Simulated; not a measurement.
# SrHg2, a composed functional: a self-consistent calculation at fixed positions

Program: an electronic-structure code (development build), plane waves with its own PAW datasets. The cell is a known structure type with other elements put in, then strained and with its atoms displaced. It was generated, and needn't be a real material.

## Input

Lengths are in Å, energies in eV and positions fractional. Keys for the starting density, mixing and convergence are left out.

```yaml
crystal:
  lattice:
    - [4.492194, -5.3e-05, 0.000402]
    - [-2.246143, 3.890969, 0.000246]
    - [0.000505, 0.000649, 5.655718]
  atoms:
    - { symbol: Sr, position: [0.035547, 0.981002, 0.004417] }
    - { symbol: Hg, position: [0.373044, 0.666905, 0.415733] }
    - { symbol: Hg, position: [0.67599, 0.403599, 0.61511] }
kpoints:
  mp_grid: { grid: [5, 5, 3], shift: [0.0, 0.0, 0.0] }
magnetization:
  spin_polarized: false
scf:
  occupations: { method: cold, width: 0.0201 }
  lower_state_search: "off"
hamiltonian:
  pseudopotentials: { kind: paw }
  xc:
    exchange: { pbe: { weight: 1.0, kappa: 0.947, mu: 0.2463 } }
    correlation: lyp
basis:
  ecutwfc: 420
```

## Result

- Free energy: -31256.9073 eV per cell, -10418.9691 eV per atom (its zero depends on the PAW datasets)
- Energy extrapolated to zero smearing: -31256.9071 eV per cell
- Valence electrons: 50
- k-points at the start of the run: 38
- Spin: not polarised

Electrons near each atom are the smooth valence density's integral over a sphere (radii in Å: Sr 1.40, Hg 1.40). The spheres may overlap, only waves up to 11 Å⁻¹ are summed, and the values aren't ionic charges.

| Atom | Electrons |
|---|---|
| Sr 1 | 7.98 |
| Hg 2 | 18.72 |
| Hg 3 | 18.73 |

Long-wave Fourier components of the smooth valence density, as its integral over the cell times exp(-iG·r), in electrons:

| h k l | d, Å | Re | Im |
|---|---|---|---|
| 0 0 1 | 5.656 | -20.4 | 2.51 |
| 0 1 0 | 3.891 | -13.9 | 5.17 |
| 1 -1 0 | 3.890 | -0.55 | -2.42 |
| 1 0 0 | 3.890 | -11.4 | 1.34 |
| 0 1 1 | 3.206 | 29.5 | -7.65 |
| 1 0 1 | 3.206 | 4.50 | -1.16 |
| 1 -1 1 | 3.205 | 24.2 | -2.38 |
| 1 -1 -1 | 3.205 | -5.88 | -3.30 |
| 0 1 -1 | 3.205 | 7.83 | 0.36 |
| 1 0 -1 | 3.205 | 29.8 | -2.39 |
| 0 0 2 | 2.828 | 11.3 | -1.62 |
| 0 1 2 | 2.288 | -12.4 | 7.06 |
| 1 0 2 | 2.288 | 13.5 | -4.66 |
| 1 -1 2 | 2.288 | -15.5 | 1.13 |

This state isn't known to be the ground state.
